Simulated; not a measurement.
# Hg2Pr2Cs2Se6, PBE: a self-consistent calculation at fixed positions

Program: an electronic-structure code (development build), plane waves with its own PAW datasets. The cell is strained, with displaced atoms. It was generated, and needn't be a real material.

## Input

Lengths are in Å, energies in eV and positions fractional. Keys for the starting density, mixing and convergence are left out.

```yaml
crystal:
  lattice:
    - [4.218911, -0.027547, 0.007187]
    - [2.159426, -7.857869, -0.157797]
    - [-0.018625, -0.230578, -10.925547]
  atoms:
    - { symbol: Hg, position: [0.458524, 0.025613, 0.764916] }
    - { symbol: Hg, position: [0.571164, 0.924887, 0.263689] }
    - { symbol: Pr, position: [0.038037, 0.99487, 0.989617] }
    - { symbol: Pr, position: [0.975387, 0.007705, 0.515237] }
    - { symbol: Cs, position: [0.716732, 0.505882, 0.776164] }
    - { symbol: Cs, position: [0.33404, 0.460797, 0.2325] }
    - { symbol: Se, position: [0.44616, 0.235399, 0.960019] }
    - { symbol: Se, position: [0.617525, 0.77141, 0.461038] }
    - { symbol: Se, position: [0.681918, 0.7476, 0.034407] }
    - { symbol: Se, position: [0.385326, 0.222121, 0.56775] }
    - { symbol: Se, position: [0.038504, 0.868304, 0.742157] }
    - { symbol: Se, position: [0.937879, 0.100625, 0.261476] }
kpoints:
  mp_grid: { grid: [5, 3, 2], shift: [0.5, 0.5, 0.0] }
magnetization:
  spin_polarized: false
scf:
  occupations: { method: fermi_dirac }
  lower_state_search: "off"
hamiltonian:
  pseudopotentials: { kind: paw }
  xc: pbe
basis:
  ecutwfc: 420
```

## Result

- Free energy: -85663.1050 eV per cell, -7138.5921 eV per atom (its zero depends on the PAW datasets)
- Energy extrapolated to zero smearing: -85662.6325 eV per cell
- Valence electrons: 180
- k-points at the start of the run: 16
- Spin: not polarised

Electrons near each atom are the smooth valence density's integral over a sphere (radii in Å: Hg 1.40, Pr 1.40, Cs 1.40, Se 1.40). The spheres may overlap, only waves up to 11 Å⁻¹ are summed, and the values aren't ionic charges.

| Atom | Electrons |
|---|---|
| Hg 1 | 18.86 |
| Hg 2 | 18.80 |
| Pr 3 | 10.50 |
| Pr 4 | 10.58 |
| Cs 5 | 6.70 |
| Cs 6 | 6.70 |
| Se 7 | 15.11 |
| Se 8 | 15.17 |
| Se 9 | 15.04 |
| Se 10 | 15.17 |
| Se 11 | 15.36 |
| Se 12 | 15.28 |

Long-wave Fourier components of the smooth valence density, as its integral over the cell times exp(-iG·r), in electrons:

| h k l | d, Å | Re | Im |
|---|---|---|---|
| 0 0 1 | 10.918 | 1.52 | 5.05 |
| 0 1 0 | 7.838 | 70.5 | 6.07 |
| 0 1 1 | 6.497 | -0.05 | 1.36 |
| 0 1 -1 | 6.245 | -11.9 | -3.20 |
| 0 0 2 | 5.459 | -7.05 | 3.69 |
| 0 1 2 | 4.570 | -21.3 | 2.59 |
| 0 1 -2 | 4.395 | -15.0 | -6.78 |
| 1 1 0 | 4.087 | -26.4 | 7.21 |
| 1 0 0 | 4.061 | -28.7 | 12.0 |
| 0 2 0 | 3.919 | 0.21 | 5.76 |
| 1 1 1 | 3.837 | -8.64 | 2.15 |
| 1 0 -1 | 3.824 | -19.8 | 4.07 |
| 1 1 -1 | 3.819 | 10.1 | 5.15 |
| 1 0 1 | 3.788 | 17.6 | 1.42 |

This state isn't known to be the ground state.
